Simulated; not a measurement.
# Rb2O6N2, PBE: a self-consistent calculation at fixed positions

Program: an electronic-structure code (development build), plane waves with its own PAW datasets. The cell is a crystal's, with a point defect. It was generated, and needn't be a real material.

## Input

Lengths are in Å, energies in eV and positions fractional. Keys for the starting density, mixing and convergence are left out.

```yaml
crystal:
  lattice:
    - [5.586731, -0.006089, 0.003426]
    - [-0.005567, 5.104282, 0.00565]
    - [0.0029, 0.005232, 4.73142]
  atoms:
    - { symbol: Rb, position: [0.005128, 0.490573, 0.606662] }
    - { symbol: Rb, position: [0.499882, 0.999837, 0.402208] }
    - { symbol: O, position: [0.995727, 0.999412, 0.259572] }
    - { symbol: O, position: [0.501123, 0.499861, 0.744278] }
    - { symbol: O, position: [0.189289, 0.9975, 0.877591] }
    - { symbol: O, position: [0.807516, 0.995678, 0.878223] }
    - { symbol: "N", position: [0.693834, 0.499038, 0.139136] }
    - { symbol: O, position: [0.312104, 0.503829, 0.130125] }
    - { symbol: "N", position: [0.000383, 0.005703, 0.998542] }
    - { symbol: O, position: [0.491085, 0.50162, 0.999551] }
kpoints:
  mp_grid: { grid: [3, 4, 4], shift: [0.5, 0.0, 0.5] }
magnetization:
  spin_polarized: false
scf:
  occupations: { method: gaussian, width: 0.19 }
  lower_state_search: "off"
hamiltonian:
  pseudopotentials: { kind: paw }
  xc: pbe
basis:
  ecutwfc: 420
```

## Result

- Free energy: -10692.5347 eV per cell, -1069.2535 eV per atom (its zero depends on the PAW datasets)
- Energy extrapolated to zero smearing: -10692.5344 eV per cell
- Valence electrons: 64
- k-points at the start of the run: 24
- Spin: not polarised

Electrons near each atom are the smooth valence density's integral over a sphere (radii in Å: Rb 1.40, O 0.95, N 1.02). The spheres may overlap, only waves up to 11 Å⁻¹ are summed, and the values aren't ionic charges.

| Atom | Electrons |
|---|---|
| Rb 1 | 7.50 |
| Rb 2 | 7.50 |
| O 3 | 6.05 |
| O 4 | 6.14 |
| O 5 | 6.12 |
| O 6 | 6.07 |
| N 7 | 5.16 |
| O 8 | 6.25 |
| N 9 | 7.16 |
| O 10 | 7.03 |

Long-wave Fourier components of the smooth valence density, as the integral over the cell of the density times exp(-iG·r), in electrons:

| h k l | d, Å | Re | Im |
|---|---|---|---|
| 1 0 0 | 5.587 | -0.59 | -1.10 |
| 0 1 0 | 5.104 | 0.05 | -0.13 |
| 0 0 1 | 4.731 | 12.1 | 0.52 |
| 1 -1 0 | 3.772 | 13.9 | 1.80 |
| 1 1 0 | 3.764 | 14.1 | 0.94 |
| 1 0 1 | 3.613 | -0.77 | 0.45 |
| 1 0 -1 | 3.608 | -0.09 | -2.10 |
| 0 1 1 | 3.474 | 0.08 | -2.11 |
| 0 1 -1 | 3.466 | -0.19 | 2.83 |
| 1 -1 -1 | 2.951 | 16.2 | 0.74 |
| 1 1 1 | 2.949 | 17.5 | 0.74 |
| 1 -1 1 | 2.949 | 17.2 | 0.83 |
| 1 1 -1 | 2.942 | 16.1 | 1.14 |
| 2 0 0 | 2.793 | 10.4 | 1.07 |

This state isn't known to be the ground state.
